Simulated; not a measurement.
# Ba2Mg2F8, r2SCAN: a self-consistent calculation at fixed positions

Program: an electronic-structure code (development build), plane waves with its own PAW datasets. The cell is a slab in vacuum. It was generated, and needn't be a real material.

## Input

Lengths are in Å, energies in eV and positions fractional. Keys for the starting density, mixing and convergence are left out.

```yaml
crystal:
  lattice:
    - [5.915698, 0.0, 0.0]
    - [-0.056288, 7.791203, 0.0]
    - [0.0, 0.0, 12.145733]
  atoms:
    - { symbol: Ba, position: [0.530738, 0.40308, 0.208225] }
    - { symbol: Ba, position: [0.035247, 0.836884, 0.28348] }
    - { symbol: Mg, position: [0.021366, 0.212812, 0.065029] }
    - { symbol: Mg, position: [0.485517, 0.852485, 0.109496] }
    - { symbol: F, position: [0.804281, 0.389717, 0.010961] }
    - { symbol: F, position: [0.318757, 0.684453, 0.166147] }
    - { symbol: F, position: [0.250616, 0.365299, 0.044112] }
    - { symbol: F, position: [0.750315, 0.723657, 0.162615] }
    - { symbol: F, position: [0.681267, 0.08776, 0.06636] }
    - { symbol: F, position: [0.183579, 0.987346, 0.086031] }
    - { symbol: F, position: [0.029029, 0.291096, 0.229271] }
    - { symbol: F, position: [0.494597, 0.973376, 0.275892] }
kpoints:
  mp_grid: { grid: [3, 3, 1], shift: [0.5, 0.5, 0.0] }
magnetization:
  spin_polarized: false
scf:
  occupations: { method: fermi_dirac }
  lower_state_search: "off"
hamiltonian:
  pseudopotentials: { kind: paw }
  xc: r2scan
basis:
  ecutwfc: 500
```

## Result

- Free energy: -22277.4600 eV per cell, -1856.4550 eV per atom (its zero depends on the PAW datasets)
- Energy extrapolated to zero smearing: -22277.4600 eV per cell
- Valence electrons: 96
- k-points at the start of the run: 5
- Spin: not polarised

Electrons near each atom are the smooth valence density's integral over a sphere (radii in Å: Ba 1.40, Mg 1.40, F 0.96). The spheres may overlap, only waves up to 11 Å⁻¹ are summed, and the values aren't ionic charges.

| Atom | Electrons |
|---|---|
| Ba 1 | 7.27 |
| Ba 2 | 7.31 |
| Mg 3 | 9.66 |
| Mg 4 | 9.64 |
| F 5 | 6.71 |
| F 6 | 6.81 |
| F 7 | 6.76 |
| F 8 | 6.76 |
| F 9 | 6.70 |
| F 10 | 6.74 |
| F 11 | 6.70 |
| F 12 | 6.69 |

Long-wave Fourier components of the smooth valence density, as its integral over the cell times exp(-iG·r), in electrons:

| h k l | d, Å | Re | Im |
|---|---|---|---|
| 0 0 1 | 12.146 | 50.2 | -62.0 |
| 0 1 0 | 7.791 | 9.05 | -4.79 |
| 0 1 1 | 6.558 | 7.46 | -19.6 |
| 0 1 -1 | 6.558 | -4.42 | -3.35 |
| 0 0 2 | 6.073 | -4.45 | -42.7 |
| 1 0 0 | 5.915 | -0.88 | -3.28 |
| 1 0 1 | 5.318 | -3.37 | 3.66 |
| 1 0 -1 | 5.318 | 5.07 | -4.46 |
| 0 1 2 | 4.790 | -0.60 | -20.9 |
| 0 1 -2 | 4.790 | -1.63 | -13.8 |
| 1 -1 0 | 4.728 | -5.58 | 13.2 |
| 1 1 0 | 4.695 | -1.94 | -17.7 |
| 1 -1 1 | 4.406 | 4.73 | 14.7 |
| 1 -1 -1 | 4.406 | -10.2 | 10.7 |

This state isn't known to be the ground state.
